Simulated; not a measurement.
# Al2HgS4, r2SCAN: a self-consistent calculation at fixed positions

Program: an electronic-structure code (development build), plane waves with its own PAW datasets. The cell is strained, with displaced atoms. It was generated, and needn't be a real material.

## Input

Lengths are in Å, energies in eV and positions fractional. Keys for the starting density, mixing and convergence are left out.

```yaml
crystal:
  lattice:
    - [0.002546, 5.380717, -0.013202]
    - [5.319041, 0.002546, -0.01501]
    - [2.674824, 2.703972, -4.988922]
  atoms:
    - { symbol: Al, position: [0.517166, 0.484041, 0.010972] }
    - { symbol: Hg, position: [0.998147, 0.997103, 0.985398] }
    - { symbol: Al, position: [0.76873, 0.24694, 0.469174] }
    - { symbol: S, position: [0.383647, 0.377732, 0.74987] }
    - { symbol: S, position: [0.609033, 0.160615, 0.22559] }
    - { symbol: S, position: [0.888372, 0.910271, 0.711079] }
    - { symbol: S, position: [0.112521, 0.628759, 0.276348] }
kpoints:
  mp_grid: { grid: [4, 4, 4], shift: [0.5, 0.5, 0.0] }
magnetization:
  spin_polarized: false
scf:
  occupations: { method: fermi_dirac }
  lower_state_search: "off"
hamiltonian:
  pseudopotentials: { kind: paw }
  xc: r2scan
basis:
  ecutwfc: 500
```

## Result

- Free energy: -18536.1858 eV per cell, -2648.0265 eV per atom (its zero depends on the PAW datasets)
- Energy extrapolated to zero smearing: -18536.1858 eV per cell
- Valence electrons: 50
- k-points at the start of the run: 32
- Spin: not polarised

Electrons near each atom are the smooth valence density's integral over a sphere (radii in Å: Al 1.40, Hg 1.40, S 1.32). The spheres may overlap, only waves up to 11 Å⁻¹ are summed, and the values aren't ionic charges.

| Atom | Electrons |
|---|---|
| Al 1 | 2.73 |
| Hg 2 | 19.04 |
| Al 3 | 2.61 |
| S 4 | 5.55 |
| S 5 | 5.77 |
| S 6 | 5.68 |
| S 7 | 5.53 |

Long-wave Fourier components of the smooth valence density, as the integral over the cell of the density times exp(-iG·r), in electrons:

| h k l | d, Å | Re | Im |
|---|---|---|---|
| 0 0 1 | 4.975 | 15.3 | 1.17 |
| 1 0 1 | 4.743 | 13.0 | 0.80 |
| 1 0 0 | 4.723 | 14.9 | 1.52 |
| 0 1 1 | 4.702 | 14.6 | 2.52 |
| 0 1 0 | 4.680 | 14.6 | -2.47 |
| 1 1 1 | 3.784 | 14.4 | 1.87 |
| 1 -1 0 | 3.781 | 14.6 | -1.38 |
| 1 1 2 | 3.023 | 13.3 | -8.06 |
| 1 -1 -1 | 3.011 | 14.2 | -12.1 |
| 1 -1 1 | 3.009 | 11.3 | 11.1 |
| 1 1 0 | 3.001 | 14.6 | 11.0 |
| 1 0 2 | 2.829 | 13.2 | 3.13 |
| 0 1 2 | 2.821 | 11.1 | 1.16 |
| 1 0 -1 | 2.817 | 10.2 | -1.09 |

This state isn't known to be the ground state.
